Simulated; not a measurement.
# Ag, r2SCAN50: a self-consistent calculation at fixed positions

Program: an electronic-structure code (development build), plane waves with its own PAW datasets. The system is an isolated atom, molecule or cluster in a periodic box.

## Input

Lengths are in Å, energies in eV and positions fractional. Keys for the starting density, mixing and convergence are left out.

```yaml
crystal:
  lattice:
    - [8.255402, 0.0, 0.0]
    - [0.0, 8.255402, 0.0]
    - [0.0, 0.0, 8.255402]
  atoms:
    - { symbol: Ag, position: [0.5, 0.5, 0.5], spin: 1.0 }
kpoints:
  mp_grid: { grid: [1, 1, 1], shift: [0, 0, 0] }
magnetization:
  spin_polarized: true
scf:
  occupations: { method: fermi_dirac, width: 0.0199 }
hamiltonian:
  pseudopotentials: { kind: paw }
  xc: r2scan50
basis:
  ecutwfc: 500
```

## Result

- Free energy: -7600.5257 eV per cell, -7600.5257 eV per atom (its zero depends on the PAW datasets)
- Valence electrons: 19
- k-points at the start of the run: 1
- Spin: collinear
- Total spin moment of the cell: about 1.0 μB

Electrons near each atom are the smooth valence density's integral over a sphere (radii in Å: Ag 1.40). The spheres may overlap, only waves up to 11 Å⁻¹ are summed, and the values aren't ionic charges. The spin moments are the program's own, from other spheres that don't overlap.

| Atom | Electrons | Spin moment, μB |
|---|---|---|
| Ag 1 | 17.83 | 0.98 |

Long-wave Fourier components of the smooth valence density, as its integral over the cell times exp(-iG·r), in electrons:

| h k l | d, Å | Re | Im |
|---|---|---|---|
| 0 0 1 | 8.255 | -17.9 | 0.00 |
| 0 1 0 | 8.255 | -17.9 | 0.00 |
| 1 0 0 | 8.255 | -17.9 | 0.00 |
| 0 1 1 | 5.838 | 16.9 | 0.00 |
| 0 1 -1 | 5.838 | 16.9 | 0.00 |
| 1 0 1 | 5.838 | 16.9 | 0.00 |
| 1 0 -1 | 5.838 | 16.9 | 0.00 |
| 1 1 0 | 5.838 | 16.9 | 0.00 |
| 1 -1 0 | 5.838 | 16.9 | 0.00 |
| 1 1 1 | 4.766 | -16.0 | 0.00 |
| 1 1 -1 | 4.766 | -16.0 | 0.00 |
| 1 -1 1 | 4.766 | -16.0 | 0.00 |
| 1 -1 -1 | 4.766 | -16.0 | 0.00 |
| 0 0 2 | 4.128 | 15.2 | 0.00 |

This state isn't known to be the ground state.
